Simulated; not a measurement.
# V2Pb2O6, r2SCAN: a self-consistent calculation at fixed positions

Program: an electronic-structure code (development build), plane waves with its own PAW datasets. The cell matches entry 4000425 of the Crystallography Open Database, at 1.009 times its volume per atom.

## Input

Lengths are in Å, energies in eV and positions fractional. Keys for the starting density, mixing and convergence are left out.

```yaml
crystal:
  lattice:
    - [3.81172995, 0.0, 0.0]
    - [0.0, 3.81172995, 0.0]
    - [0.0, 0.0, 9.36930955]
  atoms:
    - { symbol: V, position: [0.0, 0.0, 0.0] }
    - { symbol: V, position: [0.0, 0.0, 0.5] }
    - { symbol: Pb, position: [0.5, 0.5, 0.2854] }
    - { symbol: Pb, position: [0.5, 0.5, 0.7854] }
    - { symbol: O, position: [0.5, 0.0, 0.4403] }
    - { symbol: O, position: [0.5, 0.0, 0.9403] }
    - { symbol: O, position: [0.0, 0.5, 0.4403] }
    - { symbol: O, position: [0.0, 0.5, 0.9403] }
    - { symbol: O, position: [0.0, 0.0, 0.179] }
    - { symbol: O, position: [0.0, 0.0, 0.679] }
kpoints:
  mp_grid: { grid: [5, 5, 2], shift: [0.5, 0.5, 0.5] }
magnetization:
  spin_polarized: true
scf:
  occupations: { method: fermi_dirac }
hamiltonian:
  pseudopotentials: { kind: paw }
  xc: r2scan
basis:
  ecutwfc: 500
```

## Result

- Free energy: -33092.9337 eV per cell, -3309.2934 eV per atom (its zero depends on the PAW datasets)
- Energy extrapolated to zero smearing: -33092.9253 eV per cell
- Valence electrons: 90
- k-points at the start of the run: 6
- Spin: collinear
- Total spin moment of the cell: about 2.0 μB

Electrons near each atom are the smooth valence density's integral over a sphere (radii in Å: V 1.40, Pb 1.40, O 0.95). The spheres may overlap, only waves up to 11 Å⁻¹ are summed, and the values aren't ionic charges. The spin moments are the program's own, from other spheres that don't overlap.

| Atom | Electrons | Spin moment, μB |
|---|---|---|
| V 1 | 13.33 | 0.73 |
| V 2 | 13.33 | 0.73 |
| Pb 3 | 11.90 | 0.00 |
| Pb 4 | 11.90 | 0.00 |
| O 5 | 5.74 | 0.01 |
| O 6 | 5.74 | 0.01 |
| O 7 | 5.74 | 0.01 |
| O 8 | 5.74 | 0.01 |
| O 9 | 5.70 | -0.09 |
| O 10 | 5.70 | -0.09 |

Long-wave Fourier components of the smooth valence density, as its integral over the cell times exp(-iG·r), in electrons:

| h k l | d, Å | Re | Im |
|---|---|---|---|
| 0 0 2 | 4.685 | 11.1 | 15.1 |
| 0 1 0 | 3.812 | 10.5 | 0.00 |
| 1 0 0 | 3.812 | 10.5 | 0.00 |
| 0 1 2 | 2.957 | 24.0 | -13.3 |
| 0 1 -2 | 2.957 | 24.0 | 13.3 |
| 1 0 2 | 2.957 | 24.0 | -13.3 |
| 1 0 -2 | 2.957 | 24.0 | 13.3 |
| 1 1 0 | 2.695 | 19.9 | 0.00 |
| 1 -1 0 | 2.695 | 19.9 | 0.00 |
| 0 0 4 | 2.342 | 20.1 | 13.4 |
| 1 1 2 | 2.336 | -12.0 | -11.2 |
| 1 1 -2 | 2.336 | -12.0 | 11.2 |
| 1 -1 2 | 2.336 | -12.0 | -11.2 |
| 1 -1 -2 | 2.336 | -12.0 | 11.2 |

This state isn't known to be the ground state.
